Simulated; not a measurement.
# Ho2Ni2Si4, PBE: a self-consistent calculation at fixed positions

Program: an electronic-structure code (development build), plane waves with its own PAW datasets. The cell is a known structure type with other elements put in, then strained and with its atoms displaced. It was generated, and needn't be a real material.

## Input

Lengths are in Å, energies in eV and positions fractional. Keys for the starting density, mixing and convergence are left out.

```yaml
crystal:
  lattice:
    - [3.975819, -0.001372, 0.000741]
    - [1.989572, -4.814803, -0.000202]
    - [-0.001295, -0.000826, -6.947091]
  atoms:
    - { symbol: Ho, position: [0.977503, 0.906295, 0.756144] }
    - { symbol: Ho, position: [0.928794, 0.110553, 0.239291] }
    - { symbol: Ni, position: [0.741113, 0.443394, 0.744874] }
    - { symbol: Ni, position: [0.213574, 0.553151, 0.239655] }
    - { symbol: Si, position: [0.33528, 0.299871, 0.939122] }
    - { symbol: Si, position: [0.658449, 0.716918, 0.433] }
    - { symbol: Si, position: [0.657087, 0.659233, 0.040422] }
    - { symbol: Si, position: [0.329033, 0.305323, 0.553577] }
kpoints:
  mp_grid: { grid: [5, 4, 3], shift: [0.5, 0.0, 0.5] }
magnetization:
  spin_polarized: false
scf:
  occupations: { method: fermi_dirac }
  lower_state_search: "off"
hamiltonian:
  pseudopotentials: { kind: paw }
  xc: pbe
basis:
  ecutwfc: 420
```

## Result

- Free energy: -36860.7498 eV per cell, -4607.5937 eV per atom (its zero depends on the PAW datasets)
- Energy extrapolated to zero smearing: -36860.0773 eV per cell
- Valence electrons: 94
- k-points at the start of the run: 31
- Spin: not polarised

Electrons near each atom are the smooth valence density's integral over a sphere (radii in Å: Ho 1.40, Ni 1.38, Si 1.40). The spheres may overlap, only waves up to 11 Å⁻¹ are summed, and the values aren't ionic charges.

| Atom | Electrons |
|---|---|
| Ho 1 | 19.10 |
| Ho 2 | 19.07 |
| Ni 3 | 18.00 |
| Ni 4 | 17.94 |
| Si 5 | 3.43 |
| Si 6 | 3.29 |
| Si 7 | 3.46 |
| Si 8 | 3.34 |

Long-wave Fourier components of the smooth valence density, as the integral over the cell of the density times exp(-iG·r), in electrons:

| h k l | d, Å | Re | Im |
|---|---|---|---|
| 0 0 1 | 6.947 | 2.69 | 0.20 |
| 0 1 0 | 4.814 | -5.92 | -1.97 |
| 0 1 1 | 3.957 | -6.04 | 1.13 |
| 0 1 -1 | 3.957 | 6.60 | -1.11 |
| 1 1 0 | 3.676 | 29.6 | 7.48 |
| 1 0 0 | 3.674 | 28.0 | 9.13 |
| 0 0 2 | 3.474 | -53.9 | -3.16 |
| 1 1 -1 | 3.249 | -11.0 | 0.23 |
| 1 1 1 | 3.249 | 14.2 | 2.01 |
| 1 0 -1 | 3.248 | 23.8 | 1.97 |
| 1 0 1 | 3.247 | -20.7 | -3.47 |
| 0 1 2 | 2.817 | 1.49 | 3.36 |
| 0 1 -2 | 2.817 | 4.79 | -0.70 |
| 1 1 -2 | 2.525 | -27.4 | -4.41 |

This state isn't known to be the ground state. Spin polarisation was switched off, and a magnetic state may lie much lower.
